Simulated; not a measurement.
# PCe, BLYP: a self-consistent calculation at fixed positions

Program: an electronic-structure code (development build), plane waves with its own PAW datasets. The cell is a known structure type with other elements put in, at an estimated volume. It was generated, and needn't be a real material.

## Input

Lengths are in Å, energies in eV and positions fractional. Keys for the starting density, mixing and convergence are left out.

```yaml
crystal:
  lattice:
    - [0.0, 2.933543, 2.933543]
    - [2.933543, 0.0, 2.933543]
    - [2.933543, 2.933543, 0.0]
  atoms:
    - { symbol: P, position: [0.5, 0.5, 0.5] }
    - { symbol: Ce, position: [0.0, 0.0, 0.0] }
kpoints:
  mp_grid: { grid: [5, 5, 5], shift: [0.0, 0.0, 0.0] }
magnetization:
  spin_polarized: false
scf:
  occupations: { method: methfessel_paxton, width: 0.0737 }
  lower_state_search: "off"
hamiltonian:
  pseudopotentials: { kind: paw }
  xc: blyp
basis:
  ecutwfc: 420
```

## Result

- Free energy: -7357.5200 eV per cell, -3678.7600 eV per atom (its zero depends on the PAW datasets)
- Energy extrapolated to zero smearing: -7357.5197 eV per cell
- Valence electrons: 17
- k-points at the start of the run: 10
- Spin: not polarised

Electrons near each atom are the smooth valence density's integral over a sphere (radii in Å: P 1.39, Ce 1.40). The spheres may overlap, only waves up to 11 Å⁻¹ are summed, and the values aren't ionic charges.

| Atom | Electrons |
|---|---|
| P 1 | 4.62 |
| Ce 2 | 9.31 |

Long-wave Fourier components of the smooth valence density, as its integral over the cell times exp(-iG·r), in electrons:

| h k l | d, Å | Re | Im |
|---|---|---|---|
| 0 0 1 | 3.387 | 3.12 | 0.00 |
| 0 1 0 | 3.387 | 3.12 | 0.00 |
| 1 0 0 | 3.387 | 3.12 | 0.00 |
| 1 1 1 | 3.387 | 3.12 | 0.00 |
| 0 1 1 | 2.933 | 6.15 | 0.00 |
| 1 0 1 | 2.933 | 6.15 | 0.00 |
| 1 1 0 | 2.933 | 6.15 | 0.00 |
| 0 1 -1 | 2.074 | 2.19 | 0.00 |
| 1 0 -1 | 2.074 | 2.19 | 0.00 |
| 1 1 2 | 2.074 | 2.19 | 0.00 |
| 1 2 1 | 2.074 | 2.19 | 0.00 |
| 1 -1 0 | 2.074 | 2.19 | 0.00 |
| 2 1 1 | 2.074 | 2.19 | 0.00 |
| 1 1 -1 | 1.769 | 0.75 | 0.00 |

This state isn't known to be the ground state.
